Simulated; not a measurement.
# SrSn2Ag2, PBE0: a self-consistent calculation at fixed positions

Program: an electronic-structure code (development build), plane waves with its own PAW datasets. The cell is strained, with displaced atoms. It was generated, and needn't be a real material.

## Input

Lengths are in Å, energies in eV and positions fractional. Keys for the starting density, mixing and convergence are left out.

```yaml
crystal:
  lattice:
    - [-0.002116, 4.664782, 0.002045]
    - [4.676498, -0.002116, 0.001054]
    - [2.335868, 2.328765, -5.854318]
  atoms:
    - { symbol: Sr, position: [0.036835, 0.98821, 0.989147] }
    - { symbol: Sn, position: [0.415639, 0.355042, 0.241515] }
    - { symbol: Sn, position: [0.573344, 0.576883, 0.80804] }
    - { symbol: Ag, position: [0.73722, 0.268623, 0.487645] }
    - { symbol: Ag, position: [0.245304, 0.753332, 0.50487] }
kpoints:
  mp_grid: { grid: [3, 3, 2], shift: [0, 0, 0] }
magnetization:
  spin_polarized: false
scf:
  occupations: { method: methfessel_paxton, width: 0.1674 }
hamiltonian:
  pseudopotentials: { kind: paw }
  xc: pbe0
basis:
  ecutwfc: 420
```

## Result

The hybrid ran on the mesh above. Its free energy and density were then corrected to a 4×4×3 mesh, by adding the change that a PBE run showed between the two meshes.

- Free energy: -30789.3817 eV per cell, -6157.8763 eV per atom (its zero depends on the PAW datasets)
- Valence electrons: 76
- k-points at the start of the run: 10
- Spin: not polarised

Electrons near each atom are the smooth valence density's integral over a sphere (radii in Å: Sr 1.40, Sn 1.40, Ag 1.40). The spheres may overlap, only waves up to 11 Å⁻¹ are summed, and the values aren't ionic charges.

| Atom | Electrons |
|---|---|
| Sr 1 | 8.00 |
| Sn 2 | 12.46 |
| Sn 3 | 12.37 |
| Ag 4 | 18.10 |
| Ag 5 | 18.07 |

Long-wave Fourier components of the smooth valence density, as its integral over the cell times exp(-iG·r), in electrons:

| h k l | d, Å | Re | Im |
|---|---|---|---|
| 0 0 1 | 5.856 | -21.2 | -1.02 |
| 0 1 0 | 4.344 | -10.8 | -2.82 |
| 0 1 1 | 4.342 | -10.3 | -0.04 |
| 1 0 0 | 4.335 | -13.0 | -2.17 |
| 1 0 1 | 4.332 | -4.69 | 0.77 |
| 1 -1 0 | 3.304 | -4.92 | -7.95 |
| 1 1 1 | 3.301 | -4.68 | 0.90 |
| 0 1 -1 | 2.998 | 14.2 | 2.53 |
| 0 1 2 | 2.996 | 13.1 | 0.24 |
| 1 0 -1 | 2.995 | 8.13 | -0.52 |
| 1 0 2 | 2.993 | 10.7 | -3.50 |
| 0 0 2 | 2.928 | 15.2 | 6.27 |
| 1 -1 -1 | 2.878 | 34.7 | 0.75 |
| 1 -1 1 | 2.877 | 28.4 | 2.53 |

This state isn't known to be the ground state.
